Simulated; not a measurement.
# Mg3OsC4, PBE: a self-consistent calculation at fixed positions

Program: an electronic-structure code (development build), plane waves with its own PAW datasets. The cell is a known structure type with other elements put in, then strained and with its atoms displaced. It was generated, and needn't be a real material.

## Input

Lengths are in Å, energies in eV and positions fractional. Keys for the starting density, mixing and convergence are left out.

```yaml
crystal:
  lattice:
    - [0.046199, 4.255955, -0.000162]
    - [3.175057, 0.034314, 0.002149]
    - [1.606637, 2.145358, -5.954633]
  atoms:
    - { symbol: Mg, position: [0.5189, 0.990713, 0.007226] }
    - { symbol: Mg, position: [0.196994, 0.226023, 0.615877] }
    - { symbol: Mg, position: [0.839434, 0.796974, 0.378603] }
    - { symbol: Os, position: [0.989102, 0.525756, 0.012784] }
    - { symbol: C, position: [0.53331, 0.450305, 0.271719] }
    - { symbol: C, position: [0.198112, 0.390891, 0.263943] }
    - { symbol: C, position: [0.458591, 0.629009, 0.749947] }
    - { symbol: C, position: [0.810442, 0.63127, 0.716528] }
kpoints:
  mp_grid: { grid: [5, 6, 3], shift: [0.0, 0.5, 0.5] }
magnetization:
  spin_polarized: false
scf:
  occupations: { method: fermi_dirac }
  lower_state_search: "off"
hamiltonian:
  pseudopotentials: { kind: paw }
  xc: pbe
basis:
  ecutwfc: 420
```

## Result

- Free energy: -18155.3985 eV per cell, -2269.4248 eV per atom (its zero depends on the PAW datasets)
- Energy extrapolated to zero smearing: -18155.3525 eV per cell
- Valence electrons: 62
- k-points at the start of the run: 45
- Spin: not polarised

Electrons near each atom are the smooth valence density's integral over a sphere (radii in Å: Mg 1.40, Os 1.40, C 1.06). The spheres may overlap, only waves up to 11 Å⁻¹ are summed, and the values aren't ionic charges.

| Atom | Electrons |
|---|---|
| Mg 1 | 9.78 |
| Mg 2 | 9.67 |
| Mg 3 | 9.85 |
| Os 4 | 15.38 |
| C 5 | 4.19 |
| C 6 | 4.22 |
| C 7 | 4.14 |
| C 8 | 4.14 |

Long-wave Fourier components of the smooth valence density, as its integral over the cell times exp(-iG·r), in electrons:

| h k l | d, Å | Re | Im |
|---|---|---|---|
| 0 0 1 | 5.956 | 7.93 | -1.78 |
| 1 0 1 | 4.007 | 4.27 | 0.46 |
| 1 0 0 | 4.007 | 6.80 | 0.75 |
| 0 1 0 | 3.068 | -6.37 | 2.99 |
| 0 1 1 | 3.066 | 0.54 | 2.70 |
| 0 0 2 | 2.978 | 8.13 | -1.99 |
| 1 0 2 | 2.903 | -6.20 | 1.09 |
| 1 0 -1 | 2.903 | -8.07 | 3.09 |
| 1 1 1 | 2.571 | 2.14 | -0.58 |
| 1 -1 0 | 2.518 | 3.19 | -0.28 |
| 0 1 -1 | 2.481 | -6.26 | 1.42 |
| 0 1 2 | 2.478 | -6.21 | 1.47 |
| 1 1 0 | 2.361 | -22.7 | 2.43 |
| 1 1 2 | 2.360 | -21.9 | 5.26 |

This state isn't known to be the ground state.
